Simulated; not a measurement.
# Ti4O6, PBEsol: a self-consistent calculation at fixed positions

Program: an electronic-structure code (development build), plane waves with its own PAW datasets. The cell is strained, with displaced atoms. It was generated, and needn't be a real material.

## Input

Lengths are in Å, energies in eV and positions fractional. Keys for the starting density, mixing and convergence are left out.

```yaml
crystal:
  lattice:
    - [5.31294902, -0.00795954, 0.0006236]
    - [2.90018714, 4.46064246, -0.00359982]
    - [2.9049818, 1.57095944, 4.19370578]
  atoms:
    - { symbol: Ti, position: [0.10260219, 0.10418674, 0.09768034] }
    - { symbol: Ti, position: [0.39340489, 0.40401007, 0.40515004] }
    - { symbol: Ti, position: [0.90659133, 0.89256435, 0.89376369] }
    - { symbol: Ti, position: [0.60099261, 0.58199767, 0.61014016] }
    - { symbol: O, position: [0.70079758, 0.80350491, 0.2555269] }
    - { symbol: O, position: [0.24856244, 0.69938833, 0.79667553] }
    - { symbol: O, position: [0.8139179, 0.25396945, 0.68441121] }
    - { symbol: O, position: [0.30574744, 0.19323032, 0.76421379] }
    - { symbol: O, position: [0.74920305, 0.30987529, 0.19939734] }
    - { symbol: O, position: [0.19420672, 0.76400727, 0.29811976] }
kpoints:
  mp_grid: { grid: [4, 4, 4], shift: [0.5, 0.5, 0.5] }
magnetization:
  spin_polarized: false
scf:
  occupations: { method: fermi_dirac }
  lower_state_search: "off"
hamiltonian:
  pseudopotentials: { kind: paw }
  xc: pbesol
basis:
  ecutwfc: 420
```

## Result

- Free energy: -13241.1007 eV per cell, -1324.1101 eV per atom (its zero depends on the PAW datasets)
- Energy extrapolated to zero smearing: -13241.0615 eV per cell
- Valence electrons: 84
- k-points at the start of the run: 32
- Spin: not polarised

Electrons near each atom are the smooth valence density's integral over a sphere (radii in Å: Ti 1.40, O 0.95). The spheres may overlap, only waves up to 11 Å⁻¹ are summed, and the values aren't ionic charges.

| Atom | Electrons |
|---|---|
| Ti 1 | 16.48 |
| Ti 2 | 15.47 |
| Ti 3 | 15.72 |
| Ti 4 | 16.21 |
| O 5 | 6.28 |
| O 6 | 6.55 |
| O 7 | 6.52 |
| O 8 | 6.50 |
| O 9 | 6.38 |
| O 10 | 6.47 |

Long-wave Fourier components of the smooth valence density, as its integral over the cell times exp(-iG·r), in electrons:

| h k l | d, Å | Re | Im |
|---|---|---|---|
| 1 1 1 | 4.440 | -1.86 | 0.04 |
| 0 0 1 | 4.195 | -0.17 | 0.86 |
| 0 1 0 | 4.181 | -0.75 | -0.39 |
| 1 0 0 | 4.172 | 0.85 | -0.67 |
| 1 0 1 | 3.677 | 18.8 | -1.05 |
| 0 1 1 | 3.675 | 19.4 | -0.26 |
| 1 1 0 | 3.671 | 19.6 | -0.63 |
| 1 1 2 | 2.664 | -29.3 | -1.42 |
| 1 2 1 | 2.655 | -28.4 | -0.70 |
| 2 1 1 | 2.651 | -28.8 | 0.99 |
| 0 1 -1 | 2.548 | 17.3 | 0.99 |
| 1 0 -1 | 2.543 | 16.6 | -0.65 |
| 1 -1 0 | 2.539 | 17.2 | -1.54 |
| 1 2 2 | 2.282 | -0.06 | -0.62 |

This state isn't known to be the ground state.
